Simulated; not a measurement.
# AsBi, r2SCANh: a self-consistent calculation at fixed positions

Program: an electronic-structure code (development build), plane waves with its own PAW datasets. The cell is a known structure type with other elements put in, at an estimated volume. It was generated, and needn't be a real material.

## Input

Lengths are in Å, energies in eV and positions fractional. Keys for the starting density, mixing and convergence are left out.

```yaml
crystal:
  lattice:
    - [0.0, 3.142714, 3.142714]
    - [3.142714, 0.0, 3.142714]
    - [3.142714, 3.142714, 0.0]
  atoms:
    - { symbol: As, position: [0.25, 0.25, 0.25] }
    - { symbol: Bi, position: [0.0, 0.0, 0.0] }
kpoints:
  mp_grid: { grid: [3, 3, 3], shift: [0, 0, 0] }
magnetization:
  spin_polarized: false
scf:
  occupations: { method: gaussian, width: 0.0271 }
hamiltonian:
  pseudopotentials: { kind: paw }
  xc: r2scanh
basis:
  ecutwfc: 500
```

## Result

The hybrid ran on the mesh above. Its free energy and density were then corrected to a 5×5×5 mesh, by adding the change that an r2SCAN run showed between the two meshes.

- Free energy: -17273.4292 eV per cell, -8636.7146 eV per atom (its zero depends on the PAW datasets)
- Valence electrons: 30
- k-points at the start of the run: 4
- Spin: not polarised

Electrons near each atom are the smooth valence density's integral over a sphere (radii in Å: As 1.40, Bi 1.40). The spheres may overlap, only waves up to 11 Å⁻¹ are summed, and the values aren't ionic charges.

| Atom | Electrons |
|---|---|
| As 1 | 14.12 |
| Bi 2 | 12.87 |

Long-wave Fourier components of the smooth valence density, as its integral over the cell times exp(-iG·r), in electrons:

| h k l | d, Å | Re | Im |
|---|---|---|---|
| 0 0 1 | 3.629 | 9.38 | -11.3 |
| 0 1 0 | 3.629 | 9.38 | -11.3 |
| 1 0 0 | 3.629 | 9.38 | -11.3 |
| 1 1 1 | 3.629 | 9.38 | 11.3 |
| 0 1 1 | 3.143 | -2.08 | 0.00 |
| 1 0 1 | 3.143 | -2.08 | 0.00 |
| 1 1 0 | 3.143 | -2.08 | 0.00 |
| 0 1 -1 | 2.222 | 13.2 | 0.00 |
| 1 0 -1 | 2.222 | 13.2 | 0.00 |
| 1 1 2 | 2.222 | 13.2 | 0.00 |
| 1 2 1 | 2.222 | 13.2 | 0.00 |
| 1 -1 0 | 2.222 | 13.2 | 0.00 |
| 2 1 1 | 2.222 | 13.2 | 0.00 |
| 0 1 2 | 1.895 | 3.93 | 6.71 |

This state isn't known to be the ground state.
